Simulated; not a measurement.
# Th2Mg4, r2SCAN: a self-consistent calculation at fixed positions

Program: an electronic-structure code (development build), plane waves with its own PAW datasets. The cell is strained, with displaced atoms. It was generated, and needn't be a real material.

## Input

Lengths are in Å, energies in eV and positions fractional. Keys for the starting density, mixing and convergence are left out.

```yaml
crystal:
  lattice:
    - [0.125751, 4.46587, 4.216367]
    - [4.263141, 0.080716, 4.261401]
    - [4.312039, 4.559802, 0.031818]
  atoms:
    - { symbol: Th, position: [0.952011, 0.023321, 0.991658] }
    - { symbol: Th, position: [0.244981, 0.279114, 0.248012] }
    - { symbol: Mg, position: [0.61893, 0.641364, 0.640075] }
    - { symbol: Mg, position: [0.117355, 0.621724, 0.631403] }
    - { symbol: Mg, position: [0.612741, 0.616489, 0.125519] }
    - { symbol: Mg, position: [0.604192, 0.109259, 0.646831] }
kpoints:
  mp_grid: { grid: [4, 4, 4], shift: [0.0, 0.5, 0.5] }
magnetization:
  spin_polarized: false
scf:
  occupations: { method: fermi_dirac, width: 0.0145 }
  lower_state_search: "off"
hamiltonian:
  pseudopotentials: { kind: paw }
  xc: r2scan
basis:
  ecutwfc: 500
```

## Result

- Free energy: -34194.4718 eV per cell, -5699.0786 eV per atom (its zero depends on the PAW datasets)
- Energy extrapolated to zero smearing: -34194.4703 eV per cell
- Valence electrons: 64
- k-points at the start of the run: 32
- Spin: not polarised

Electrons near each atom are the smooth valence density's integral over a sphere (radii in Å: Th 1.40, Mg 1.40). The spheres may overlap, only waves up to 11 Å⁻¹ are summed, and the values aren't ionic charges.

| Atom | Electrons |
|---|---|
| Th 1 | 8.46 |
| Th 2 | 8.46 |
| Mg 3 | 8.99 |
| Mg 4 | 8.96 |
| Mg 5 | 8.98 |
| Mg 6 | 8.96 |

Long-wave Fourier components of the smooth valence density, as its integral over the cell times exp(-iG·r), in electrons:

| h k l | d, Å | Re | Im |
|---|---|---|---|
| 1 1 1 | 5.059 | -1.02 | -5.39 |
| 0 0 1 | 5.005 | -2.67 | 6.44 |
| 0 1 0 | 4.937 | -5.23 | 4.30 |
| 1 0 0 | 4.866 | -5.85 | 5.59 |
| 1 0 1 | 4.470 | -1.63 | 2.12 |
| 1 1 0 | 4.222 | -1.88 | 1.85 |
| 0 1 1 | 4.222 | -1.79 | 0.63 |
| 1 1 2 | 3.133 | 8.07 | 1.03 |
| 0 1 -1 | 3.075 | 7.71 | -3.22 |
| 2 1 1 | 3.064 | 6.82 | 4.79 |
| 1 2 1 | 3.013 | 7.41 | 1.16 |
| 1 -1 0 | 3.009 | 6.82 | 3.11 |
| 1 0 -1 | 2.958 | 6.69 | 2.55 |
| 2 1 2 | 2.699 | 11.2 | -11.0 |

This state isn't known to be the ground state.
